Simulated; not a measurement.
# Mo4Ni8, r2SCAN: a self-consistent calculation at fixed positions

Program: an electronic-structure code (development build), plane waves with its own PAW datasets. The cell is a known structure type with other elements put in, then strained and with its atoms displaced. It was generated, and needn't be a real material.

## Input

Lengths are in Å, energies in eV and positions fractional. Keys for the starting density, mixing and convergence are left out.

```yaml
crystal:
  lattice:
    - [4.518719, 0.004675, 0.040012]
    - [-2.255311, 3.925073, -0.035274]
    - [0.066495, -0.029298, 7.352745]
  atoms:
    - { symbol: Mo, position: [0.32438, 0.672066, 0.571018] }
    - { symbol: Mo, position: [0.647643, 0.340742, 0.075066] }
    - { symbol: Mo, position: [0.347511, 0.643559, 0.921245] }
    - { symbol: Mo, position: [0.650058, 0.352368, 0.426891] }
    - { symbol: Ni, position: [0.961177, 0.000139, 0.505846] }
    - { symbol: Ni, position: [0.009723, 0.038733, 0.001115] }
    - { symbol: Ni, position: [0.152184, 0.348403, 0.263229] }
    - { symbol: Ni, position: [0.805525, 0.152942, 0.735544] }
    - { symbol: Ni, position: [0.659388, 0.824501, 0.257742] }
    - { symbol: Ni, position: [0.833335, 0.718065, 0.742975] }
    - { symbol: Ni, position: [0.201492, 0.843905, 0.273702] }
    - { symbol: Ni, position: [0.335078, 0.204314, 0.736214] }
kpoints:
  mp_grid: { grid: [5, 5, 3], shift: [0.0, 0.5, 0.0] }
magnetization:
  spin_polarized: false
scf:
  occupations: { method: fermi_dirac, width: 0.1293 }
  lower_state_search: "off"
hamiltonian:
  pseudopotentials: { kind: paw }
  xc: r2scan
basis:
  ecutwfc: 500
```

## Result

- Free energy: -66629.0852 eV per cell, -5552.4238 eV per atom (its zero depends on the PAW datasets)
- Energy extrapolated to zero smearing: -66628.6588 eV per cell
- Valence electrons: 200
- k-points at the start of the run: 38
- Spin: not polarised

Electrons near each atom are the smooth valence density's integral over a sphere (radii in Å: Mo 1.40, Ni 1.38). The spheres may overlap, only waves up to 11 Å⁻¹ are summed, and the values aren't ionic charges.

| Atom | Electrons |
|---|---|
| Mo 1 | 13.17 |
| Mo 2 | 12.90 |
| Mo 3 | 12.99 |
| Mo 4 | 13.12 |
| Ni 5 | 19.03 |
| Ni 6 | 18.40 |
| Ni 7 | 18.70 |
| Ni 8 | 18.95 |
| Ni 9 | 18.74 |
| Ni 10 | 18.97 |
| Ni 11 | 18.72 |
| Ni 12 | 18.73 |

Long-wave Fourier components of the smooth valence density, as the integral over the cell of the density times exp(-iG·r), in electrons:

| h k l | d, Å | Re | Im |
|---|---|---|---|
| 0 0 1 | 7.352 | -8.90 | 0.73 |
| 0 1 0 | 3.927 | 24.6 | -1.77 |
| 1 0 0 | 3.920 | 18.5 | 2.00 |
| 1 -1 0 | 3.913 | 31.2 | 12.1 |
| 0 0 2 | 3.676 | -35.9 | 0.81 |
| 1 -1 1 | 3.482 | 10.7 | 9.29 |
| 1 0 1 | 3.476 | -15.5 | -1.03 |
| 0 1 -1 | 3.475 | -14.1 | -8.42 |
| 0 1 1 | 3.453 | 8.59 | -0.61 |
| 1 0 -1 | 3.443 | 12.3 | -2.99 |
| 1 -1 -1 | 3.426 | -6.34 | -8.35 |
| 1 -1 2 | 2.705 | 3.61 | -2.53 |
| 1 0 2 | 2.697 | 13.8 | 0.81 |
| 0 1 -2 | 2.694 | 8.42 | -1.68 |

This state isn't known to be the ground state. Spin polarisation was switched off, and a magnetic state may lie much lower.
